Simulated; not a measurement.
# Se4Cm2, PBE: a self-consistent calculation at fixed positions

Program: an electronic-structure code (development build), plane waves with its own PAW datasets. The cell is strained, with displaced atoms. It was generated, and needn't be a real material.

## Input

Lengths are in Å, energies in eV and positions fractional. Keys for the starting density, mixing and convergence are left out.

```yaml
crystal:
  lattice:
    - [4.057166, -0.034215, -0.097391]
    - [-0.034215, 4.092673, 0.0857]
    - [-0.198991, 0.175103, 8.339344]
  atoms:
    - { symbol: Se, position: [0.944877, 0.068831, 0.992427] }
    - { symbol: Se, position: [0.47204, 0.534594, 0.031378] }
    - { symbol: Se, position: [0.516744, 0.00801, 0.630503] }
    - { symbol: Se, position: [0.045058, 0.46698, 0.350064] }
    - { symbol: Cm, position: [0.517578, 0.952832, 0.232477] }
    - { symbol: Cm, position: [0.979563, 0.546954, 0.706782] }
kpoints:
  mp_grid: { grid: [5, 5, 2], shift: [0.5, 0.0, 0.5] }
magnetization:
  spin_polarized: false
scf:
  occupations: { method: fermi_dirac }
  lower_state_search: "off"
hamiltonian:
  pseudopotentials: { kind: paw }
  xc: pbe
basis:
  ecutwfc: 420
```

## Result

- Free energy: -54263.3064 eV per cell, -9043.8844 eV per atom (its zero depends on the PAW datasets)
- Energy extrapolated to zero smearing: -54262.6969 eV per cell
- Valence electrons: 100
- k-points at the start of the run: 25
- Spin: not polarised

Electrons near each atom are the smooth valence density's integral over a sphere (radii in Å: Se 1.40, Cm 1.40). The spheres may overlap, only waves up to 11 Å⁻¹ are summed, and the values aren't ionic charges.

| Atom | Electrons |
|---|---|
| Se 1 | 15.01 |
| Se 2 | 15.16 |
| Se 3 | 15.08 |
| Se 4 | 15.01 |
| Cm 5 | 15.67 |
| Cm 6 | 15.46 |

Long-wave Fourier components of the smooth valence density, as its integral over the cell times exp(-iG·r), in electrons:

| h k l | d, Å | Re | Im |
|---|---|---|---|
| 0 0 1 | 8.327 | 8.08 | -3.94 |
| 0 0 2 | 4.163 | -3.24 | -13.6 |
| 0 1 0 | 4.090 | -0.56 | 1.41 |
| 1 0 0 | 4.053 | -1.08 | 2.82 |
| 0 1 1 | 3.732 | 1.65 | -1.27 |
| 1 0 -1 | 3.714 | 1.19 | -4.03 |
| 0 1 -1 | 3.612 | 2.96 | -1.18 |
| 1 0 1 | 3.578 | -7.67 | 9.48 |
| 0 1 2 | 2.980 | 6.53 | -20.0 |
| 1 0 -2 | 2.975 | -4.89 | -22.3 |
| 1 -1 0 | 2.901 | -19.6 | 17.1 |
| 0 1 -2 | 2.859 | -3.40 | 6.47 |
| 1 1 0 | 2.857 | -17.8 | 0.88 |
| 1 0 2 | 2.838 | 2.71 | 23.0 |

This state isn't known to be the ground state.
